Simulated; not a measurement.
# Si2Se2Zr2, PBE: a self-consistent calculation at fixed positions

Program: an electronic-structure code (development build), plane waves with its own PAW datasets. The cell is strained, with displaced atoms. It was generated, and needn't be a real material.

## Input

Lengths are in Å, energies in eV and positions fractional. Keys for the starting density, mixing and convergence are left out.

```yaml
crystal:
  lattice:
    - [3.486953, -0.038686, 0.001799]
    - [-0.038686, 3.823874, -0.011543]
    - [0.004149, -0.026627, 8.537382]
  atoms:
    - { symbol: Si, position: [0.993091, 0.033056, 0.003395] }
    - { symbol: Si, position: [0.559705, 0.476174, 0.008412] }
    - { symbol: Se, position: [0.5102, 0.989162, 0.595642] }
    - { symbol: Se, position: [0.021242, 0.479265, 0.379874] }
    - { symbol: Zr, position: [0.505051, 0.996655, 0.243163] }
    - { symbol: Zr, position: [0.027041, 0.462591, 0.743819] }
kpoints:
  mp_grid: { grid: [5, 5, 2], shift: [0.5, 0.0, 0.5] }
magnetization:
  spin_polarized: false
scf:
  occupations: { method: fermi_dirac }
  lower_state_search: "off"
hamiltonian:
  pseudopotentials: { kind: paw }
  xc: pbe
basis:
  ecutwfc: 420
```

## Result

- Free energy: -20583.1617 eV per cell, -3430.5269 eV per atom (its zero depends on the PAW datasets)
- Energy extrapolated to zero smearing: -20583.1395 eV per cell
- Valence electrons: 64
- k-points at the start of the run: 25
- Spin: not polarised

Electrons near each atom are the smooth valence density's integral over a sphere (radii in Å: Si 1.40, Se 1.40, Zr 1.40). The spheres may overlap, only waves up to 11 Å⁻¹ are summed, and the values aren't ionic charges.

| Atom | Electrons |
|---|---|
| Si 1 | 3.61 |
| Si 2 | 3.57 |
| Se 3 | 15.10 |
| Se 4 | 15.12 |
| Zr 5 | 10.10 |
| Zr 6 | 9.94 |

Long-wave Fourier components of the smooth valence density, as the integral over the cell of the density times exp(-iG·r), in electrons:

| h k l | d, Å | Re | Im |
|---|---|---|---|
| 0 0 1 | 8.537 | -16.6 | -2.07 |
| 0 0 2 | 4.269 | -6.47 | -0.81 |
| 0 1 0 | 3.823 | 0.31 | -3.08 |
| 0 1 -1 | 3.497 | -0.86 | -1.29 |
| 1 0 0 | 3.486 | -0.11 | -1.11 |
| 0 1 1 | 3.481 | -0.42 | 1.18 |
| 1 0 1 | 3.229 | 0.57 | -0.38 |
| 1 0 -1 | 3.227 | 0.87 | 2.62 |
| 0 1 -2 | 2.857 | 1.04 | 21.4 |
| 0 0 3 | 2.846 | 10.7 | 1.95 |
| 0 1 2 | 2.839 | 4.90 | -19.3 |
| 1 0 2 | 2.701 | -0.95 | 20.8 |
| 1 0 -2 | 2.699 | -4.80 | -18.4 |
| 1 -1 0 | 2.604 | -27.5 | 5.90 |

This state isn't known to be the ground state.
